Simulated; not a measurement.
# O10Sb2Na2Si2, PBE: a self-consistent calculation at fixed positions

Program: an electronic-structure code (development build), plane waves with its own PAW datasets. The cell is a known structure type with other elements put in, then strained and with its atoms displaced. It was generated, and needn't be a real material.

## Input

Lengths are in Å, energies in eV and positions fractional. Keys for the starting density, mixing and convergence are left out.

```yaml
crystal:
  lattice:
    - [3.325101, 4.367319, 0.012535]
    - [3.281453, -4.334331, -0.01879]
    - [2.966379, -0.008336, -6.430752]
  atoms:
    - { symbol: O, position: [0.058696, 0.957434, 0.245349] }
    - { symbol: O, position: [0.909912, 0.083683, 0.76186] }
    - { symbol: O, position: [0.637753, 0.764017, 0.579585] }
    - { symbol: O, position: [0.225663, 0.371281, 0.919839] }
    - { symbol: O, position: [0.376333, 0.237983, 0.431372] }
    - { symbol: O, position: [0.790489, 0.638745, 0.075824] }
    - { symbol: Sb, position: [0.010838, 0.990469, 0.00588] }
    - { symbol: Sb, position: [0.998647, 0.958829, 0.504124] }
    - { symbol: Na, position: [0.277947, 0.656469, 0.28486] }
    - { symbol: Na, position: [0.635486, 0.335272, 0.744641] }
    - { symbol: Si, position: [0.277709, 0.661586, 0.757135] }
    - { symbol: Si, position: [0.690628, 0.309718, 0.231896] }
    - { symbol: O, position: [0.271118, 0.905864, 0.889848] }
    - { symbol: O, position: [0.090217, 0.681167, 0.634212] }
    - { symbol: O, position: [0.707197, 0.090804, 0.154259] }
    - { symbol: O, position: [0.862618, 0.242114, 0.404124] }
kpoints:
  mp_grid: { grid: [4, 4, 3], shift: [0.0, 0.0, 0.0] }
magnetization:
  spin_polarized: false
scf:
  occupations: { method: fermi_dirac }
  lower_state_search: "off"
hamiltonian:
  pseudopotentials: { kind: paw }
  xc: pbe
basis:
  ecutwfc: 420
```

## Result

- Free energy: -22887.3765 eV per cell, -1430.4610 eV per atom (its zero depends on the PAW datasets)
- Energy extrapolated to zero smearing: -22887.3765 eV per cell
- Valence electrons: 116
- k-points at the start of the run: 26
- Spin: not polarised

Electrons near each atom are the smooth valence density's integral over a sphere (radii in Å: O 0.95, Sb 1.40, Na 1.40, Si 1.40). The spheres may overlap, only waves up to 11 Å⁻¹ are summed, and the values aren't ionic charges.

| Atom | Electrons |
|---|---|
| O 1 | 6.10 |
| O 2 | 5.77 |
| O 3 | 5.83 |
| O 4 | 5.94 |
| O 5 | 5.73 |
| O 6 | 5.93 |
| Sb 7 | 15.40 |
| Sb 8 | 14.70 |
| Na 9 | 8.34 |
| Na 10 | 8.43 |
| Si 11 | 6.41 |
| Si 12 | 6.86 |
| O 13 | 6.00 |
| O 14 | 6.07 |
| O 15 | 6.04 |
| O 16 | 5.87 |

Long-wave Fourier components of the smooth valence density, as the integral over the cell of the density times exp(-iG·r), in electrons:

| h k l | d, Å | Re | Im |
|---|---|---|---|
| 0 0 1 | 6.428 | -2.10 | 0.49 |
| 1 0 0 | 4.965 | 26.1 | -0.16 |
| 0 1 0 | 4.910 | 23.4 | 1.52 |
| 1 0 1 | 4.809 | 1.75 | -4.18 |
| 0 1 1 | 4.786 | 3.03 | -4.91 |
| 1 -1 0 | 4.351 | 15.3 | -4.43 |
| 1 -1 -1 | 3.615 | -2.47 | -2.77 |
| 1 -1 1 | 3.591 | 6.28 | 0.09 |
| 1 0 -1 | 3.404 | 3.68 | 0.32 |
| 0 1 -1 | 3.376 | -0.49 | 2.22 |
| 1 1 1 | 3.299 | -0.32 | -5.75 |
| 0 1 2 | 3.258 | 28.4 | 3.69 |
| 1 0 2 | 3.256 | 33.6 | -3.10 |
| 0 0 2 | 3.214 | 4.77 | 1.35 |

This state isn't known to be the ground state.
